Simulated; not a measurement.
# Cu, PBE: a self-consistent calculation at fixed positions

Program: an electronic-structure code (development build), plane waves with its own PAW datasets. The system is an isolated atom, molecule or cluster in a periodic box.

## Input

Lengths are in Å, energies in eV and positions fractional. Keys for the starting density, mixing and convergence are left out.

```yaml
crystal:
  lattice:
    - [5.571839, 0.0, 0.0]
    - [0.0, 6.635098, 0.0]
    - [0.0, 0.0, 8.792983]
  atoms:
    - { symbol: Cu, position: [0.806038, 0.128622, 0.913511] }
kpoints:
  mp_grid: { grid: [1, 1, 1], shift: [0.0, 0.0, 0.0] }
magnetization:
  spin_polarized: false
scf:
  occupations: { method: fermi_dirac }
  lower_state_search: "off"
hamiltonian:
  pseudopotentials: { kind: paw }
  xc: pbe
basis:
  ecutwfc: 420
```

## Result

- Free energy: -6621.7608 eV per cell, -6621.7608 eV per atom (its zero depends on the PAW datasets)
- Energy extrapolated to zero smearing: -6621.6734 eV per cell
- Valence electrons: 19
- k-points at the start of the run: 1
- Spin: not polarised

Electrons near each atom are the smooth valence density's integral over a sphere (radii in Å: Cu 1.40). The spheres may overlap, only waves up to 11 Å⁻¹ are summed, and the values aren't ionic charges.

| Atom | Electrons |
|---|---|
| Cu 1 | 17.87 |

Long-wave Fourier components of the smooth valence density, as its integral over the cell times exp(-iG·r), in electrons:

| h k l | d, Å | Re | Im |
|---|---|---|---|
| 0 0 1 | 8.793 | 15.6 | 9.45 |
| 0 1 0 | 6.635 | 12.3 | -12.9 |
| 1 0 0 | 5.572 | 5.97 | 16.2 |
| 0 1 1 | 5.296 | 16.6 | -4.50 |
| 0 1 -1 | 5.296 | 3.74 | -16.8 |
| 1 0 1 | 4.707 | -3.19 | 16.5 |
| 1 0 -1 | 4.707 | 13.1 | 10.5 |
| 0 0 2 | 4.396 | 7.71 | 14.7 |
| 1 1 0 | 4.267 | 15.0 | 6.55 |
| 1 -1 0 | 4.267 | -7.22 | 14.7 |
| 1 1 1 | 3.839 | 9.22 | 13.0 |
| 1 1 -1 | 3.839 | 15.8 | -2.11 |
| 1 -1 1 | 3.839 | -13.4 | 8.62 |
| 1 -1 -1 | 3.839 | 1.39 | 15.9 |

This state isn't known to be the ground state.
